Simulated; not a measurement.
# PtFe2Si2, PBE0: a self-consistent calculation at fixed positions

Program: an electronic-structure code (development build), plane waves with its own PAW datasets. The cell is a known structure type with other elements put in, at an estimated volume. It was generated, and needn't be a real material.

## Input

Lengths are in Å, energies in eV and positions fractional. Keys for the starting density, mixing and convergence are left out.

```yaml
crystal:
  lattice:
    - [0.0, 3.399318, 0.0]
    - [3.399318, 0.0, 0.0]
    - [1.699659, 1.699659, -6.190986]
  atoms:
    - { symbol: Pt, position: [0.0, 0.0, 0.0] }
    - { symbol: Fe, position: [0.75, 0.25, 0.5] }
    - { symbol: Fe, position: [0.25, 0.75, 0.5] }
    - { symbol: Si, position: [0.37, 0.37, 0.26] }
    - { symbol: Si, position: [0.63, 0.63, 0.74] }
kpoints:
  mp_grid: { grid: [4, 4, 2], shift: [0, 0, 0] }
magnetization:
  spin_polarized: false
scf:
  occupations: { method: fermi_dirac, width: 0.0905 }
hamiltonian:
  pseudopotentials: { kind: paw }
  xc: pbe0
basis:
  ecutwfc: 420
```

## Result

The hybrid ran on the mesh above. Its free energy and density were then corrected to a 6×6×3 mesh, by adding the change that a PBE run showed between the two meshes.

- Free energy: -22749.0847 eV per cell, -4549.8169 eV per atom (its zero depends on the PAW datasets)
- Valence electrons: 58
- k-points at the start of the run: 14
- Spin: not polarised

Electrons near each atom are the smooth valence density's integral over a sphere (radii in Å: Pt 1.40, Fe 1.40, Si 1.40). The spheres may overlap, only waves up to 11 Å⁻¹ are summed, and the values aren't ionic charges.

| Atom | Electrons |
|---|---|
| Pt 1 | 16.74 |
| Fe 2 | 16.52 |
| Fe 3 | 16.52 |
| Si 4 | 3.69 |
| Si 5 | 3.69 |

Long-wave Fourier components of the smooth valence density, as its integral over the cell times exp(-iG·r), in electrons:

| h k l | d, Å | Re | Im |
|---|---|---|---|
| 0 0 1 | 6.191 | -14.0 | 0.00 |
| 0 1 0 | 3.278 | 10.0 | 0.00 |
| 0 1 1 | 3.278 | 10.0 | 0.00 |
| 1 0 0 | 3.278 | 10.0 | 0.00 |
| 1 0 1 | 3.278 | 10.0 | 0.00 |
| 0 0 2 | 3.095 | 32.4 | 0.00 |
| 0 1 2 | 2.624 | 10.6 | 0.00 |
| 0 1 -1 | 2.624 | 10.5 | 0.00 |
| 1 0 2 | 2.624 | 10.6 | 0.00 |
| 1 0 -1 | 2.624 | 10.5 | 0.00 |
| 1 1 1 | 2.404 | -10.5 | 0.00 |
| 1 -1 0 | 2.404 | -10.4 | 0.00 |
| 1 1 0 | 2.241 | 26.2 | 0.00 |
| 1 1 2 | 2.241 | 26.1 | 0.00 |

This state isn't known to be the ground state.
